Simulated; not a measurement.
# Cr4S8Cd2F, PBE: a self-consistent calculation at fixed positions

Program: an electronic-structure code (development build), plane waves with its own PAW datasets. The cell is a crystal's, with a point defect. It was generated, and needn't be a real material.

## Input

Lengths are in Å, energies in eV and positions fractional. Keys for the starting density, mixing and convergence are left out.

```yaml
crystal:
  lattice:
    - [-0.004171, 5.217735, 5.191562]
    - [5.212886, -0.005319, 5.19271]
    - [5.20085, 5.206847, 0.006717]
  atoms:
    - { symbol: Cr, position: [0.62321, 0.604199, 0.657526] }
    - { symbol: Cr, position: [0.103079, 0.641192, 0.654346] }
    - { symbol: Cr, position: [0.642948, 0.616533, 0.148168] }
    - { symbol: Cr, position: [0.631601, 0.13745, 0.605575] }
    - { symbol: S, position: [0.372973, 0.373346, 0.452147] }
    - { symbol: S, position: [0.404898, 0.877491, 0.839752] }
    - { symbol: S, position: [0.348149, 0.425854, 0.807377] }
    - { symbol: S, position: [0.86173, 0.406124, 0.881233] }
    - { symbol: S, position: [0.822315, 0.39892, 0.396793] }
    - { symbol: S, position: [0.866049, 0.85454, 0.85845] }
    - { symbol: S, position: [0.344609, 0.837473, 0.390391] }
    - { symbol: S, position: [0.863635, 0.847752, 0.428872] }
    - { symbol: Cd, position: [0.049869, 0.007463, 0.981992] }
    - { symbol: Cd, position: [0.268197, 0.226787, 0.265759] }
    - { symbol: F, position: [0.036876, 0.601592, 0.092058] }
kpoints:
  mp_grid: { grid: [3, 3, 3], shift: [0.0, 0.0, 0.5] }
magnetization:
  spin_polarized: false
scf:
  occupations: { method: fermi_dirac }
  lower_state_search: "off"
hamiltonian:
  pseudopotentials: { kind: paw }
  xc: pbe
total_charge: 2
basis:
  ecutwfc: 420
```

## Result

- Free energy: -38061.9173 eV per cell, -2537.4612 eV per atom (its zero depends on the PAW datasets)
- Energy extrapolated to zero smearing: -38061.5137 eV per cell
- Valence electrons: 149
- k-points at the start of the run: 14
- Spin: not polarised

Electrons near each atom are the smooth valence density's integral over a sphere (radii in Å: Cr 1.40, S 1.32, Cd 1.40, F 0.96). The spheres may overlap, only waves up to 11 Å⁻¹ are summed, and the values aren't ionic charges.

| Atom | Electrons |
|---|---|
| Cr 1 | 13.08 |
| Cr 2 | 13.80 |
| Cr 3 | 13.11 |
| Cr 4 | 13.30 |
| S 5 | 5.30 |
| S 6 | 5.43 |
| S 7 | 5.37 |
| S 8 | 5.29 |
| S 9 | 5.34 |
| S 10 | 5.33 |
| S 11 | 5.30 |
| S 12 | 5.20 |
| Cd 13 | 18.88 |
| Cd 14 | 18.60 |
| F 15 | 6.64 |

Long-wave Fourier components of the smooth valence density, as its integral over the cell times exp(-iG·r), in electrons:

| h k l | d, Å | Re | Im |
|---|---|---|---|
| 0 1 0 | 6.016 | -7.64 | 5.72 |
| 1 0 0 | 6.015 | 4.98 | -3.55 |
| 1 1 1 | 6.008 | -7.52 | -0.40 |
| 0 0 1 | 5.998 | -0.47 | 5.14 |
| 1 0 1 | 5.215 | 9.88 | -4.21 |
| 0 1 1 | 5.209 | -5.24 | 6.21 |
| 1 1 0 | 5.189 | -3.34 | -1.20 |
| 1 -1 0 | 3.691 | 23.7 | -16.9 |
| 2 1 1 | 3.680 | 27.7 | -5.32 |
| 1 1 2 | 3.680 | 35.4 | 6.37 |
| 1 2 1 | 3.679 | 27.4 | -13.2 |
| 0 1 -1 | 3.676 | 24.3 | 6.85 |
| 1 0 -1 | 3.673 | 34.9 | -5.40 |
| 2 0 1 | 3.146 | 29.5 | 16.0 |

This state isn't known to be the ground state.
